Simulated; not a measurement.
# NaBa2ReO6H, PBE with spin-orbit coupling: a self-consistent calculation at fixed positions

Program: an electronic-structure code (development build), plane waves with its own PAW datasets. The cell is a crystal's, with a point defect. It was generated, and needn't be a real material.

## Input

Lengths are in Å, energies in eV and positions fractional. Keys for the starting density, mixing and convergence are left out.

```yaml
crystal:
  lattice:
    - [0.019816, 4.153946, 4.142037]
    - [4.142414, 0.026279, 4.135575]
    - [4.121944, 4.127014, 0.046748]
  atoms:
    - { symbol: Na, position: [0.518975, 0.512184, 0.479874] }
    - { symbol: Ba, position: [0.245487, 0.253492, 0.244711] }
    - { symbol: Ba, position: [0.762494, 0.747508, 0.741184] }
    - { symbol: Re, position: [0.98125, 0.996485, 0.0104] }
    - { symbol: O, position: [0.803191, 0.222252, 0.225809] }
    - { symbol: O, position: [0.253142, 0.738908, 0.231619] }
    - { symbol: O, position: [0.187991, 0.786262, 0.775449] }
    - { symbol: O, position: [0.771411, 0.227381, 0.782257] }
    - { symbol: O, position: [0.263628, 0.206613, 0.750791] }
    - { symbol: O, position: [0.761339, 0.806436, 0.204706] }
    - { symbol: H, position: [0.268833, 0.049375, 0.952911] }
kpoints:
  mp_grid: { grid: [4, 4, 4], shift: [0.0, 0.5, 0.0] }
magnetization:
  noncollinear: true
  spin_orbit: true
scf:
  occupations: { method: cold, width: 0.0776 }
hamiltonian:
  pseudopotentials: { kind: paw_fr }
  xc: pbe
total_charge: 1
basis:
  ecutwfc: 420
```

## Result

- Free energy: -27727.3757 eV per cell, -2520.6705 eV per atom (its zero depends on the PAW datasets)
- Energy extrapolated to zero smearing: -27727.3757 eV per cell
- Valence electrons: 80
- k-points at the start of the run: 32
- Spin: spinor wavefunctions, with every site's spin moment under 0.01 μB

Electrons near each atom are the smooth valence density's integral over a sphere (radii in Å: Na 1.40, Ba 1.40, Re 1.40, O 0.95, H 0.66). The spheres may overlap, only waves up to 11 Å⁻¹ are summed, and the values aren't ionic charges.

| Atom | Electrons |
|---|---|
| Na 1 | 8.66 |
| Ba 2 | 7.33 |
| Ba 3 | 7.34 |
| Re 4 | 15.56 |
| O 5 | 5.73 |
| O 6 | 5.63 |
| O 7 | 5.73 |
| O 8 | 5.75 |
| O 9 | 5.81 |
| O 10 | 5.88 |
| H 11 | 0.97 |

Long-wave Fourier components of the smooth valence density, as its integral over the cell times exp(-iG·r), in electrons:

| h k l | d, Å | Re | Im |
|---|---|---|---|
| 1 1 1 | 4.795 | 6.66 | 0.57 |
| 1 0 0 | 4.764 | 8.34 | 1.45 |
| 0 1 0 | 4.754 | 9.77 | 0.50 |
| 0 0 1 | 4.723 | 8.92 | -1.33 |
| 1 0 1 | 4.127 | 17.4 | 1.81 |
| 0 1 1 | 4.122 | 18.4 | 1.44 |
| 1 1 0 | 4.115 | 17.5 | 1.15 |
| 2 1 1 | 2.933 | 11.1 | 1.85 |
| 1 2 1 | 2.927 | 12.8 | 0.62 |
| 1 -1 0 | 2.917 | 13.1 | 0.67 |
| 1 1 2 | 2.916 | 12.6 | 2.28 |
| 1 0 -1 | 2.898 | 12.8 | 0.21 |
| 0 1 -1 | 2.895 | 13.4 | -1.34 |
| 2 1 2 | 2.499 | -4.54 | 1.57 |

This state isn't known to be the ground state.
